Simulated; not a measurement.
# W2Cu2S8, a composed functional: a self-consistent calculation at fixed positions

Program: an electronic-structure code (development build), plane waves with its own PAW datasets. The cell is a known structure type with other elements put in, at an estimated volume. It was generated, and needn't be a real material.

## Input

Lengths are in Å, energies in eV and positions fractional. Keys for the starting density, mixing and convergence are left out.

```yaml
crystal:
  lattice:
    - [5.81399398, 0.0, 0.0]
    - [0.88889048, 7.16707615, 0.0]
    - [-0.25180356, -0.14290416, 6.03118588]
  atoms:
    - { symbol: W, position: [0.02109, 0.17346, 0.25401] }
    - { symbol: W, position: [0.97891, 0.82654, 0.74599] }
    - { symbol: Cu, position: [0.4956, 0.6596, 0.2456] }
    - { symbol: Cu, position: [0.5044, 0.3404, 0.7544] }
    - { symbol: S, position: [0.251, 0.3543, 0.426] }
    - { symbol: S, position: [0.749, 0.6457, 0.574] }
    - { symbol: S, position: [0.217, 0.8825, 0.43] }
    - { symbol: S, position: [0.783, 0.1175, 0.57] }
    - { symbol: S, position: [0.734, 0.3803, 0.096] }
    - { symbol: S, position: [0.266, 0.6197, 0.904] }
    - { symbol: S, position: [0.783, 0.9075, 0.053] }
    - { symbol: S, position: [0.217, 0.0925, 0.947] }
kpoints:
  mp_grid: { grid: [3, 3, 3], shift: [0.0, 0.0, 0.0] }
magnetization:
  spin_polarized: false
scf:
  occupations: { method: fermi_dirac, width: 0.0388 }
  lower_state_search: "off"
hamiltonian:
  pseudopotentials: { kind: paw }
  xc: { exchange: r2scan, correlation: pbe }
basis:
  ecutwfc: 500
```

## Result

- Free energy: -41301.6464 eV per cell, -3441.8039 eV per atom (its zero depends on the PAW datasets)
- Energy extrapolated to zero smearing: -41301.6328 eV per cell
- Valence electrons: 114
- k-points at the start of the run: 14
- Spin: not polarised

Electrons near each atom are the smooth valence density's integral over a sphere (radii in Å: W 1.40, Cu 1.40, S 1.32). The spheres may overlap, only waves up to 11 Å⁻¹ are summed, and the values aren't ionic charges.

| Atom | Electrons |
|---|---|
| W 1 | 12.58 |
| W 2 | 12.58 |
| Cu 3 | 18.27 |
| Cu 4 | 18.27 |
| S 5 | 5.42 |
| S 6 | 5.42 |
| S 7 | 5.39 |
| S 8 | 5.39 |
| S 9 | 5.39 |
| S 10 | 5.39 |
| S 11 | 5.38 |
| S 12 | 5.38 |

Long-wave Fourier components of the smooth valence density, as its integral over the cell times exp(-iG·r), in electrons:

| h k l | d, Å | Re | Im |
|---|---|---|---|
| 0 1 0 | 7.165 | -5.54 | 0.00 |
| 0 0 1 | 6.031 | 0.12 | 0.00 |
| 1 0 0 | 5.766 | -9.30 | 0.00 |
| 1 1 0 | 4.786 | 29.4 | 0.00 |
| 0 1 -1 | 4.669 | -7.84 | 0.00 |
| 0 1 1 | 4.561 | 7.38 | 0.00 |
| 1 0 -1 | 4.250 | 1.51 | 0.00 |
| 1 -1 0 | 4.246 | 30.9 | 0.00 |
| 1 0 1 | 4.090 | -5.22 | 0.00 |
| 1 1 -1 | 3.840 | 45.7 | 0.00 |
| 1 1 1 | 3.665 | -40.4 | 0.00 |
| 0 2 0 | 3.583 | -21.0 | 0.00 |
| 1 -1 -1 | 3.495 | -38.2 | 0.00 |
| 1 -1 1 | 3.449 | 37.3 | 0.00 |

This state isn't known to be the ground state.
